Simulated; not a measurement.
# Pt4Mg2, PBE: a self-consistent calculation at fixed positions

Program: an electronic-structure code (development build), plane waves with its own PAW datasets. The cell is a known structure type with other elements put in, at an estimated volume. It was generated, and needn't be a real material.

## Input

Lengths are in Å, energies in eV and positions fractional. Keys for the starting density, mixing and convergence are left out.

```yaml
crystal:
  lattice:
    - [-2.072971, 3.371191, 3.534252]
    - [4.145942, 0.0, 0.0]
    - [2.072971, 3.371191, -3.534252]
  atoms:
    - { symbol: Pt, position: [0.88, 0.33, 0.22] }
    - { symbol: Pt, position: [0.28, 0.33, 0.62] }
    - { symbol: Pt, position: [0.12, 0.67, 0.78] }
    - { symbol: Pt, position: [0.72, 0.67, 0.38] }
    - { symbol: Mg, position: [0.31, 0.06, 0.19] }
    - { symbol: Mg, position: [0.69, 0.94, 0.81] }
kpoints:
  mp_grid: { grid: [4, 5, 4], shift: [0.5, 0.0, 0.5] }
magnetization:
  spin_polarized: false
scf:
  occupations: { method: fermi_dirac }
  lower_state_search: "off"
hamiltonian:
  pseudopotentials: { kind: paw }
  xc: pbe
basis:
  ecutwfc: 420
```

## Result

- Free energy: -53940.7286 eV per cell, -8990.1214 eV per atom (its zero depends on the PAW datasets)
- Energy extrapolated to zero smearing: -53940.6832 eV per cell
- Valence electrons: 92
- k-points at the start of the run: 26
- Spin: not polarised

Electrons near each atom are the smooth valence density's integral over a sphere (radii in Å: Pt 1.40, Mg 1.40). The spheres may overlap, only waves up to 11 Å⁻¹ are summed, and the values aren't ionic charges.

| Atom | Electrons |
|---|---|
| Pt 1 | 17.43 |
| Pt 2 | 17.43 |
| Pt 3 | 17.43 |
| Pt 4 | 17.43 |
| Mg 5 | 9.01 |
| Mg 6 | 9.01 |

Long-wave Fourier components of the smooth valence density, as its integral over the cell times exp(-iG·r), in electrons:

| h k l | d, Å | Re | Im |
|---|---|---|---|
| 0 0 1 | 4.879 | -9.64 | 0.00 |
| 1 0 0 | 4.879 | 9.64 | 0.00 |
| 0 1 0 | 3.576 | -9.93 | 0.00 |
| 1 -1 -1 | 3.576 | -9.93 | 0.00 |
| 1 0 -1 | 3.534 | -15.5 | 0.00 |
| 1 0 1 | 3.371 | 23.8 | 0.00 |
| 0 1 -1 | 2.498 | 18.1 | 0.00 |
| 1 1 0 | 2.498 | -18.1 | 0.00 |
| 1 -1 -2 | 2.498 | 18.1 | 0.00 |
| 2 -1 -1 | 2.498 | -18.1 | 0.00 |
| 0 1 2 | 2.453 | -25.4 | 0.00 |
| 1 1 1 | 2.453 | -25.4 | 0.00 |
| 1 -1 1 | 2.453 | -25.4 | 0.00 |
| 2 -1 0 | 2.453 | -25.4 | 0.00 |

This state isn't known to be the ground state.
